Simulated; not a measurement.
# Fe2I4, HSE06: a self-consistent calculation at fixed positions

Program: an electronic-structure code (development build), plane waves with its own PAW datasets. The cell is strained, with displaced atoms. It was generated, and needn't be a real material.

## Input

Lengths are in Å, energies in eV and positions fractional. Keys for the starting density, mixing and convergence are left out.

```yaml
crystal:
  lattice:
    - [6.19195, 3.518294, -0.116786]
    - [-2.112754, 3.602767, -0.026411]
    - [1.9641, 3.465987, 6.751618]
  atoms:
    - { symbol: Fe, position: [0.993854, 0.979112, 0.996315] }
    - { symbol: Fe, position: [0.522429, 0.510291, 0.979502] }
    - { symbol: I, position: [0.036206, 0.403141, 0.278075] }
    - { symbol: I, position: [0.533335, 0.875113, 0.267912] }
    - { symbol: I, position: [0.453113, 0.177908, 0.724429] }
    - { symbol: I, position: [0.970904, 0.659156, 0.753037] }
kpoints:
  mp_grid: { grid: [2, 3, 2], shift: [0, 0, 0] }
magnetization:
  spin_polarized: false
scf:
  occupations: { method: gaussian, width: 0.2468 }
hamiltonian:
  pseudopotentials: { kind: paw }
  xc: hse06
basis:
  ecutwfc: 420
```

## Result

The hybrid ran on the mesh above. Its free energy and density were then corrected to a 3×5×3 mesh, by adding the change that a PBE run showed between the two meshes.

- Free energy: -39025.8362 eV per cell, -6504.3060 eV per atom (its zero depends on the PAW datasets)
- Valence electrons: 100
- k-points at the start of the run: 8
- Spin: not polarised

Electrons near each atom are the smooth valence density's integral over a sphere (radii in Å: Fe 1.40, I 1.40). The spheres may overlap, only waves up to 11 Å⁻¹ are summed, and the values aren't ionic charges.

| Atom | Electrons |
|---|---|
| Fe 1 | 14.90 |
| Fe 2 | 14.78 |
| I 3 | 15.04 |
| I 4 | 15.03 |
| I 5 | 15.04 |
| I 6 | 15.08 |

Long-wave Fourier components of the smooth valence density, as its integral over the cell times exp(-iG·r), in electrons:

| h k l | d, Å | Re | Im |
|---|---|---|---|
| 0 0 1 | 6.820 | 22.8 | 2.28 |
| 1 0 0 | 6.398 | 0.48 | 0.74 |
| 1 0 1 | 6.227 | 2.94 | 2.75 |
| 0 1 0 | 4.008 | -2.74 | 3.49 |
| 0 1 1 | 3.978 | 1.99 | 3.39 |
| 1 0 -1 | 3.890 | 0.75 | 3.81 |
| 1 0 2 | 3.776 | -1.14 | 6.39 |
| 1 -1 0 | 3.624 | 4.30 | -6.01 |
| 1 1 1 | 3.580 | 1.17 | 6.25 |
| 2 0 1 | 3.559 | 0.02 | -0.60 |
| 0 0 2 | 3.410 | -19.5 | 6.97 |
| 1 -1 -1 | 3.208 | -11.8 | -11.9 |
| 1 1 0 | 3.207 | -10.4 | 5.50 |
| 2 0 0 | 3.199 | 60.9 | -1.67 |

This state isn't known to be the ground state.
